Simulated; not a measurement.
# Fe9Ho3, PBE: a self-consistent calculation at fixed positions

Program: an electronic-structure code (development build), plane waves with its own PAW datasets. The cell matches entry 1525292 of the Crystallography Open Database, at 1.042 times its volume per atom.

## Input

Lengths are in Å, energies in eV and positions fractional. Keys for the starting density, mixing and convergence are left out.

```yaml
crystal:
  lattice:
    - [5.179894, 0.0, 0.0]
    - [-2.589947, 4.48592, 0.0]
    - [-2.589947, 1.495307, 8.28851]
  atoms:
    - { symbol: Fe, position: [0.5, 0.5, 0.5] }
    - { symbol: Fe, position: [0.579, 0.421, 0.237] }
    - { symbol: Fe, position: [0.579, 0.921, 0.237] }
    - { symbol: Fe, position: [0.079, 0.421, 0.237] }
    - { symbol: Fe, position: [0.421, 0.579, 0.763] }
    - { symbol: Fe, position: [0.921, 0.579, 0.763] }
    - { symbol: Fe, position: [0.421, 0.079, 0.763] }
    - { symbol: Ho, position: [0.0, 0.0, 0.0] }
    - { symbol: Ho, position: [0.143, 0.857, 0.429] }
    - { symbol: Ho, position: [0.857, 0.143, 0.571] }
    - { symbol: Fe, position: [0.333, 0.667, 0.999] }
    - { symbol: Fe, position: [0.667, 0.333, 0.001] }
kpoints:
  mp_grid: { grid: [4, 4, 2], shift: [0.0, 0.0, 0.0] }
magnetization:
  spin_polarized: false
scf:
  occupations: { method: fermi_dirac }
  lower_state_search: "off"
hamiltonian:
  pseudopotentials: { kind: paw }
  xc: pbe
basis:
  ecutwfc: 420
```

## Result

- Free energy: -74272.1693 eV per cell, -6189.3474 eV per atom (its zero depends on the PAW datasets)
- Energy extrapolated to zero smearing: -74270.8445 eV per cell
- Valence electrons: 207
- k-points at the start of the run: 14
- Spin: not polarised

Electrons near each atom are the smooth valence density's integral over a sphere (radii in Å: Fe 1.40, Ho 1.40). The spheres may overlap, only waves up to 11 Å⁻¹ are summed, and the values aren't ionic charges.

| Atom | Electrons |
|---|---|
| Fe 1 | 15.58 |
| Fe 2 | 15.72 |
| Fe 3 | 15.72 |
| Fe 4 | 15.72 |
| Fe 5 | 15.72 |
| Fe 6 | 15.72 |
| Fe 7 | 15.72 |
| Ho 8 | 18.94 |
| Ho 9 | 19.04 |
| Ho 10 | 19.04 |
| Fe 11 | 15.80 |
| Fe 12 | 15.80 |

Long-wave Fourier components of the smooth valence density, as its integral over the cell times exp(-iG·r), in electrons:

| h k l | d, Å | Re | Im |
|---|---|---|---|
| 0 0 1 | 8.289 | 6.93 | 0.00 |
| 0 1 0 | 4.415 | -13.4 | 0.00 |
| 1 0 0 | 4.415 | -13.4 | 0.00 |
| 1 -1 -1 | 4.415 | -13.4 | 0.00 |
| 0 1 1 | 4.220 | -5.65 | 0.00 |
| 1 0 -1 | 4.220 | -5.65 | 0.00 |
| 1 -1 0 | 4.220 | -5.65 | 0.00 |
| 0 0 2 | 4.144 | -2.09 | 0.00 |
| 0 1 -1 | 3.638 | -1.82 | 0.00 |
| 1 0 1 | 3.638 | -1.82 | 0.00 |
| 1 -1 -2 | 3.638 | -1.82 | 0.00 |
| 0 1 2 | 3.331 | 2.86 | 0.00 |
| 1 0 -2 | 3.331 | 2.86 | 0.00 |
| 1 -1 1 | 3.331 | 2.86 | 0.00 |

This state isn't known to be the ground state.
